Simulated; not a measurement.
# Sc2Ge2H4O4, a composed functional: a self-consistent calculation at fixed positions

Program: an electronic-structure code (development build), plane waves with its own PAW datasets. The cell is a known structure type with other elements put in, at an estimated volume. It was generated, and needn't be a real material.

## Input

Lengths are in Å, energies in eV and positions fractional. Keys for the starting density, mixing and convergence are left out.

```yaml
crystal:
  lattice:
    - [0.0, 5.482834, 0.0]
    - [4.829472, -2.741417, 0.0]
    - [2.116518, 0.0, -6.415154]
  atoms:
    - { symbol: Sc, position: [0.2503, 0.0, 0.0] }
    - { symbol: Sc, position: [0.7497, 0.0, 0.0] }
    - { symbol: Ge, position: [0.80832, 0.61664, 0.73192] }
    - { symbol: Ge, position: [0.19168, 0.38336, 0.26808] }
    - { symbol: H, position: [0.663, 0.692, 0.581] }
    - { symbol: H, position: [0.971, 0.308, 0.419] }
    - { symbol: H, position: [0.337, 0.308, 0.419] }
    - { symbol: H, position: [0.029, 0.692, 0.581] }
    - { symbol: O, position: [0.9156, 0.8312, 0.8565] }
    - { symbol: O, position: [0.0844, 0.1688, 0.1435] }
    - { symbol: O, position: [0.6438, 0.2876, 0.8444] }
    - { symbol: O, position: [0.3562, 0.7124, 0.1556] }
kpoints:
  mp_grid: { grid: [4, 4, 3], shift: [0.0, 0.0, 0.5] }
magnetization:
  spin_polarized: false
scf:
  occupations: { method: fermi_dirac }
  lower_state_search: "off"
hamiltonian:
  pseudopotentials: { kind: paw }
  xc:
    exchange: { pbe: { weight: 1.0, kappa: 0.814, mu: 0.2508 } }
    correlation: pbe
basis:
  ecutwfc: 420
```

## Result

- Free energy: -15247.9455 eV per cell, -1270.6621 eV per atom (its zero depends on the PAW datasets)
- Energy extrapolated to zero smearing: -15247.8953 eV per cell
- Valence electrons: 78
- k-points at the start of the run: 17
- Spin: not polarised

Electrons near each atom are the smooth valence density's integral over a sphere (radii in Å: Sc 1.40, Ge 1.40, H 0.66, O 0.95). The spheres may overlap, only waves up to 11 Å⁻¹ are summed, and the values aren't ionic charges.

| Atom | Electrons |
|---|---|
| Sc 1 | 10.42 |
| Sc 2 | 10.42 |
| Ge 3 | 16.48 |
| Ge 4 | 16.48 |
| H 5 | 0.82 |
| H 6 | 0.82 |
| H 7 | 0.82 |
| H 8 | 0.82 |
| O 9 | 6.09 |
| O 10 | 6.09 |
| O 11 | 6.08 |
| O 12 | 6.08 |

Long-wave Fourier components of the smooth valence density, as its integral over the cell times exp(-iG·r), in electrons:

| h k l | d, Å | Re | Im |
|---|---|---|---|
| 0 0 1 | 6.415 | 25.9 | 0.00 |
| 1 0 0 | 4.706 | 11.7 | 0.00 |
| 1 -1 0 | 4.706 | 11.7 | 0.00 |
| 0 1 0 | 4.586 | 1.02 | 0.00 |
| 0 1 1 | 4.448 | 5.84 | 0.00 |
| 1 0 1 | 4.124 | -31.7 | 0.00 |
| 1 -1 -1 | 4.124 | -31.7 | 0.00 |
| 1 0 -1 | 3.533 | 30.5 | 0.00 |
| 1 -1 1 | 3.533 | 30.5 | 0.00 |
| 0 1 -1 | 3.277 | 31.9 | 0.00 |
| 0 0 2 | 3.208 | -9.75 | 0.00 |
| 0 1 2 | 3.129 | 32.8 | 0.00 |
| 1 0 2 | 2.874 | -11.8 | 0.00 |
| 1 -1 -2 | 2.874 | -11.8 | 0.00 |

This state isn't known to be the ground state.
